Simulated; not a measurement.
# BeK4Ru2, a composed functional: a self-consistent calculation at fixed positions

Program: an electronic-structure code (development build), plane waves with its own PAW datasets. The cell is a known structure type with other elements put in, then strained and with its atoms displaced. It was generated, and needn't be a real material.

## Input

Lengths are in Å, energies in eV and positions fractional. Keys for the starting density, mixing and convergence are left out.

```yaml
crystal:
  lattice:
    - [2.622432, 4.909884, 0.118275]
    - [-2.874466, 5.055396, -0.028723]
    - [0.306551, -3.243484, 8.606202]
  atoms:
    - { symbol: Be, position: [0.99281, 0.00253, 0.994225] }
    - { symbol: K, position: [0.368874, 0.372216, 0.127421] }
    - { symbol: K, position: [0.628782, 0.620765, 0.870358] }
    - { symbol: Ru, position: [0.074392, 0.087288, 0.236438] }
    - { symbol: Ru, position: [0.919016, 0.927005, 0.762287] }
    - { symbol: K, position: [0.214828, 0.213794, 0.62741] }
    - { symbol: K, position: [0.795747, 0.786548, 0.374562] }
kpoints:
  mp_grid: { grid: [4, 4, 2], shift: [0.5, 0.0, 0.0] }
magnetization:
  spin_polarized: false
scf:
  occupations: { method: fermi_dirac }
  lower_state_search: "off"
hamiltonian:
  pseudopotentials: { kind: paw }
  xc: { exchange: { slater: 0.78, b88: 0.22 }, correlation: lyp }
basis:
  ecutwfc: 420
```

## Result

- Free energy: -17539.9206 eV per cell, -2505.7029 eV per atom (its zero depends on the PAW datasets)
- Energy extrapolated to zero smearing: -17539.6517 eV per cell
- Valence electrons: 70
- k-points at the start of the run: 16
- Spin: not polarised

Electrons near each atom are the smooth valence density's integral over a sphere (radii in Å: Be 1.31, K 1.40, Ru 1.40). The spheres may overlap, only waves up to 11 Å⁻¹ are summed, and the values aren't ionic charges.

| Atom | Electrons |
|---|---|
| Be 1 | 2.45 |
| K 2 | 7.85 |
| K 3 | 7.85 |
| Ru 4 | 14.92 |
| Ru 5 | 14.98 |
| K 6 | 7.85 |
| K 7 | 7.84 |

Long-wave Fourier components of the smooth valence density, as its integral over the cell times exp(-iG·r), in electrons:

| h k l | d, Å | Re | Im |
|---|---|---|---|
| 0 0 1 | 8.626 | 4.15 | 0.23 |
| 1 1 -1 | 4.869 | 18.3 | -1.00 |
| 0 1 0 | 4.795 | 17.6 | -1.27 |
| 1 1 0 | 4.677 | 3.22 | 0.09 |
| 1 0 0 | 4.671 | 18.3 | 0.36 |
| 0 1 -1 | 4.653 | 4.34 | -0.83 |
| 1 0 -1 | 4.343 | 4.15 | 0.53 |
| 0 0 2 | 4.313 | -24.4 | -0.10 |
| 1 0 1 | 3.907 | -14.2 | -0.57 |
| 1 1 -2 | 3.907 | -14.8 | -0.07 |
| 0 1 1 | 3.844 | -14.1 | 0.02 |
| 0 1 -2 | 3.633 | 3.16 | 1.03 |
| 1 1 1 | 3.624 | 2.48 | 0.27 |
| 1 0 -2 | 3.388 | 2.95 | -0.52 |

This state isn't known to be the ground state.
